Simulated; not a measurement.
# Hg2Er2, PBE: a self-consistent calculation at fixed positions

Program: an electronic-structure code (development build), plane waves with its own PAW datasets. The cell matches entry 1524575 of the Crystallography Open Database, at 0.975 times its volume per atom.

## Input

Lengths are in Å, energies in eV and positions fractional. Keys for the starting density, mixing and convergence are left out.

```yaml
crystal:
  lattice:
    - [3.61402011, 0.0, 0.0]
    - [0.0, 3.61402011, 0.0]
    - [0.0, 0.0, 7.22804022]
  atoms:
    - { symbol: Hg, position: [0.5, 0.5, 0.25], spin: 0.0 }
    - { symbol: Hg, position: [0.5, 0.5, 0.75], spin: 0.0 }
    - { symbol: Er, position: [0.0, 0.0, 0.0], spin: 3.0 }
    - { symbol: Er, position: [0.0, 0.0, 0.5], spin: -3.0 }
kpoints:
  mp_grid: { grid: [5, 5, 3], shift: [0.0, 0.0, 0.0] }
magnetization:
  spin_polarized: true
scf:
  occupations: { method: fermi_dirac }
hamiltonian:
  pseudopotentials: { kind: paw }
  xc: pbe
basis:
  ecutwfc: 420
```

## Result

- Free energy: -51803.6093 eV per cell, -12950.9023 eV per atom (its zero depends on the PAW datasets)
- Energy extrapolated to zero smearing: -51803.4551 eV per cell
- Valence electrons: 84
- k-points at the start of the run: 38 (the crystal's symmetry wasn't imposed)
- Spin: collinear
- Total spin moment of the cell: about 0.0 μB

Electrons near each atom are the smooth valence density's integral over a sphere (radii in Å: Hg 1.40, Er 1.40). The spheres may overlap, only waves up to 11 Å⁻¹ are summed, and the values aren't ionic charges. The spin moments are the program's own, from other spheres that don't overlap.

| Atom | Electrons | Spin moment, μB |
|---|---|---|
| Hg 1 | 18.75 | 0.00 |
| Hg 2 | 18.75 | 0.00 |
| Er 3 | 19.97 | 2.45 |
| Er 4 | 19.97 | -2.45 |

Long-wave Fourier components of the smooth valence density, as its integral over the cell times exp(-iG·r), in electrons:

| h k l | d, Å | Re | Im |
|---|---|---|---|
| 0 0 2 | 3.614 | 3.60 | 0.00 |
| 0 1 0 | 3.614 | 3.57 | 0.00 |
| 1 0 0 | 3.614 | 3.57 | 0.00 |
| 0 1 2 | 2.555 | 47.2 | 0.00 |
| 0 1 -2 | 2.555 | 47.2 | 0.00 |
| 1 0 2 | 2.555 | 47.2 | 0.00 |
| 1 0 -2 | 2.555 | 47.2 | 0.00 |
| 1 1 0 | 2.555 | 47.2 | 0.00 |
| 1 -1 0 | 2.555 | 47.2 | 0.00 |
| 1 1 2 | 2.087 | 5.27 | 0.00 |
| 1 1 -2 | 2.087 | 5.27 | 0.00 |
| 1 -1 2 | 2.087 | 5.27 | 0.00 |
| 1 -1 -2 | 2.087 | 5.27 | 0.00 |
| 0 0 4 | 1.807 | 30.9 | 0.00 |

This state isn't known to be the ground state. An open f shell has many self-consistent states, and a run often ends in a higher one.
